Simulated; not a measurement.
# Hf2Sn2Cu4Se8, PBE: a self-consistent calculation at fixed positions

Program: an electronic-structure code (development build), plane waves with its own PAW datasets. The cell is a known structure type with other elements put in, at an estimated volume. It was generated, and needn't be a real material.

## Input

Lengths are in Å, energies in eV and positions fractional. Keys for the starting density, mixing and convergence are left out.

```yaml
crystal:
  lattice:
    - [-10.849331, 0.0, 0.0]
    - [0.0, -5.481149, 3.293918]
    - [0.0, 5.481149, 3.293918]
  atoms:
    - { symbol: Hf, position: [0.0, 0.63985, 0.63985] }
    - { symbol: Hf, position: [0.5, 0.63985, 0.63985] }
    - { symbol: Sn, position: [0.75, 0.3745, 0.07978] }
    - { symbol: Sn, position: [0.25, 0.07978, 0.3745] }
    - { symbol: Cu, position: [0.87152, 0.01201, 0.44133] }
    - { symbol: Cu, position: [0.12848, 0.44133, 0.01201] }
    - { symbol: Cu, position: [0.62848, 0.01201, 0.44133] }
    - { symbol: Cu, position: [0.37152, 0.44133, 0.01201] }
    - { symbol: Se, position: [0.92842, 0.63458, 0.13008] }
    - { symbol: Se, position: [0.07158, 0.13008, 0.63458] }
    - { symbol: Se, position: [0.57158, 0.63458, 0.13008] }
    - { symbol: Se, position: [0.42842, 0.13008, 0.63458] }
    - { symbol: Se, position: [0.75, 0.32628, 0.44406] }
    - { symbol: Se, position: [0.25, 0.44406, 0.32628] }
    - { symbol: Se, position: [0.75, 0.96954, 0.7494] }
    - { symbol: Se, position: [0.25, 0.7494, 0.96954] }
kpoints:
  mp_grid: { grid: [2, 3, 3], shift: [0.5, 0.5, 0.5] }
magnetization:
  spin_polarized: false
scf:
  occupations: { method: fermi_dirac }
  lower_state_search: "off"
hamiltonian:
  pseudopotentials: { kind: paw }
  xc: pbe
basis:
  ecutwfc: 420
```

## Result

- Free energy: -113744.0923 eV per cell, -7109.0058 eV per atom (its zero depends on the PAW datasets)
- Energy extrapolated to zero smearing: -113743.8867 eV per cell
- Valence electrons: 284
- k-points at the start of the run: 4
- Spin: not polarised

Electrons near each atom are the smooth valence density's integral over a sphere (radii in Å: Hf 1.40, Sn 1.40, Cu 1.40, Se 1.40). The spheres may overlap, only waves up to 11 Å⁻¹ are summed, and the values aren't ionic charges.

| Atom | Electrons |
|---|---|
| Hf 1 | 23.48 |
| Hf 2 | 23.48 |
| Sn 3 | 12.51 |
| Sn 4 | 12.51 |
| Cu 5 | 18.67 |
| Cu 6 | 18.67 |
| Cu 7 | 18.67 |
| Cu 8 | 18.67 |
| Se 9 | 15.13 |
| Se 10 | 15.13 |
| Se 11 | 15.13 |
| Se 12 | 15.13 |
| Se 13 | 15.13 |
| Se 14 | 15.13 |
| Se 15 | 15.10 |
| Se 16 | 15.10 |

Long-wave Fourier components of the smooth valence density, as its integral over the cell times exp(-iG·r), in electrons:

| h k l | d, Å | Re | Im |
|---|---|---|---|
| 0 0 1 | 5.647 | -29.9 | 5.72 |
| 0 1 0 | 5.647 | -29.9 | 5.72 |
| 0 1 -1 | 5.481 | -54.3 | 0.00 |
| 2 0 0 | 5.425 | -2.40 | 0.00 |
| 1 0 1 | 5.009 | 3.62 | -34.1 |
| 1 0 -1 | 5.009 | -3.62 | -34.1 |
| 1 1 0 | 5.009 | -3.62 | 34.1 |
| 1 -1 0 | 5.009 | 3.62 | 34.1 |
| 1 1 -1 | 4.892 | 7.64 | 0.00 |
| 1 -1 1 | 4.892 | -7.64 | 0.00 |
| 2 0 1 | 3.912 | -21.6 | 43.6 |
| 2 0 -1 | 3.912 | -21.6 | -43.6 |
| 2 1 0 | 3.912 | -21.6 | 43.6 |
| 2 -1 0 | 3.912 | -21.6 | -43.6 |

This state isn't known to be the ground state.
